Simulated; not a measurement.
# Pt4Mo2, r2SCAN: a self-consistent calculation at fixed positions

Program: an electronic-structure code (development build), plane waves with its own PAW datasets. The cell is a known structure type with other elements put in, at an estimated volume. It was generated, and needn't be a real material.

## Input

Lengths are in Å, energies in eV and positions fractional. Keys for the starting density, mixing and convergence are left out.

```yaml
crystal:
  lattice:
    - [0.0, 3.446305, 3.446305]
    - [3.446305, 0.0, 3.446305]
    - [3.446305, 3.446305, 0.0]
  atoms:
    - { symbol: Pt, position: [0.625, 0.625, 0.625] }
    - { symbol: Pt, position: [0.125, 0.625, 0.625] }
    - { symbol: Pt, position: [0.625, 0.625, 0.125] }
    - { symbol: Pt, position: [0.625, 0.125, 0.625] }
    - { symbol: Mo, position: [0.0, 0.0, 0.0] }
    - { symbol: Mo, position: [0.25, 0.25, 0.25] }
kpoints:
  mp_grid: { grid: [5, 5, 5], shift: [0.0, 0.0, 0.0] }
magnetization:
  spin_polarized: false
scf:
  occupations: { method: fermi_dirac, width: 0.123 }
  lower_state_search: "off"
hamiltonian:
  pseudopotentials: { kind: paw }
  xc: r2scan
basis:
  ecutwfc: 500
```

## Result

- Free energy: -60078.9972 eV per cell, -10013.1662 eV per atom (its zero depends on the PAW datasets)
- Energy extrapolated to zero smearing: -60078.9186 eV per cell
- Valence electrons: 100
- k-points at the start of the run: 10
- Spin: not polarised

Electrons near each atom are the smooth valence density's integral over a sphere (radii in Å: Pt 1.40, Mo 1.40). The spheres may overlap, only waves up to 11 Å⁻¹ are summed, and the values aren't ionic charges.

| Atom | Electrons |
|---|---|
| Pt 1 | 17.99 |
| Pt 2 | 17.99 |
| Pt 3 | 17.99 |
| Pt 4 | 17.99 |
| Mo 5 | 12.64 |
| Mo 6 | 12.64 |

Long-wave Fourier components of the smooth valence density, as its integral over the cell times exp(-iG·r), in electrons:

| h k l | d, Å | Re | Im |
|---|---|---|---|
| 0 1 0 | 3.979 | -9.07 | 9.07 |
| 1 0 0 | 3.979 | -9.07 | 9.07 |
| 1 1 1 | 3.979 | -9.07 | -9.07 |
| 0 0 1 | 3.979 | -9.07 | 9.07 |
| 1 -1 0 | 2.437 | 11.8 | 0.00 |
| 0 1 -1 | 2.437 | 11.8 | 0.00 |
| 1 0 -1 | 2.437 | 11.8 | 0.00 |
| 1 1 2 | 2.437 | 11.8 | 0.00 |
| 1 2 1 | 2.437 | 11.8 | 0.00 |
| 2 1 1 | 2.437 | 11.8 | 0.00 |
| 0 2 1 | 2.078 | 14.2 | 14.2 |
| 1 2 0 | 2.078 | 14.2 | 14.2 |
| 2 0 1 | 2.078 | 14.2 | 14.2 |
| 2 1 0 | 2.078 | 14.2 | 14.2 |

This state isn't known to be the ground state.
